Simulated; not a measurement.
# ZnZr, PBE: a self-consistent calculation at fixed positions

Program: an electronic-structure code (development build), plane waves with its own PAW datasets. The cell matches entry 1540230 of the Crystallography Open Database, at 1.047 times its volume per atom.

## Input

Lengths are in Å, energies in eV and positions fractional. Keys for the starting density, mixing and convergence are left out.

```yaml
crystal:
  lattice:
    - [3.387237, 0.0, 0.0]
    - [0.0, 3.387237, 0.0]
    - [0.0, 0.0, 3.387237]
  atoms:
    - { symbol: Zn, position: [0.0, 0.0, 0.0] }
    - { symbol: Zr, position: [0.5, 0.5, 0.5] }
kpoints:
  mp_grid: { grid: [5, 5, 5], shift: [0.5, 0.5, 0.5] }
magnetization:
  spin_polarized: false
scf:
  occupations: { method: fermi_dirac, width: 0.0944 }
  lower_state_search: "off"
hamiltonian:
  pseudopotentials: { kind: paw }
  xc: pbe
basis:
  ecutwfc: 420
```

## Result

- Free energy: -7503.4349 eV per cell, -3751.7174 eV per atom (its zero depends on the PAW datasets)
- Energy extrapolated to zero smearing: -7503.4197 eV per cell
- Valence electrons: 24
- k-points at the start of the run: 10
- Spin: not polarised

Electrons near each atom are the smooth valence density's integral over a sphere (radii in Å: Zn 1.40, Zr 1.40). The spheres may overlap, only waves up to 11 Å⁻¹ are summed, and the values aren't ionic charges.

| Atom | Electrons |
|---|---|
| Zn 1 | 11.41 |
| Zr 2 | 9.86 |

Long-wave Fourier components of the smooth valence density, as its integral over the cell times exp(-iG·r), in electrons:

| h k l | d, Å | Re | Im |
|---|---|---|---|
| 0 0 1 | 3.387 | 2.31 | 0.00 |
| 0 1 0 | 3.387 | 2.31 | 0.00 |
| 1 0 0 | 3.387 | 2.31 | 0.00 |
| 0 1 1 | 2.395 | 11.6 | 0.00 |
| 0 1 -1 | 2.395 | 11.6 | 0.00 |
| 1 0 1 | 2.395 | 11.6 | 0.00 |
| 1 0 -1 | 2.395 | 11.6 | 0.00 |
| 1 1 0 | 2.395 | 11.6 | 0.00 |
| 1 -1 0 | 2.395 | 11.6 | 0.00 |
| 1 1 1 | 1.956 | 3.14 | 0.00 |
| 1 1 -1 | 1.956 | 3.14 | 0.00 |
| 1 -1 1 | 1.956 | 3.14 | 0.00 |
| 1 -1 -1 | 1.956 | 3.14 | 0.00 |
| 0 0 2 | 1.694 | 7.72 | 0.00 |

This state isn't known to be the ground state.
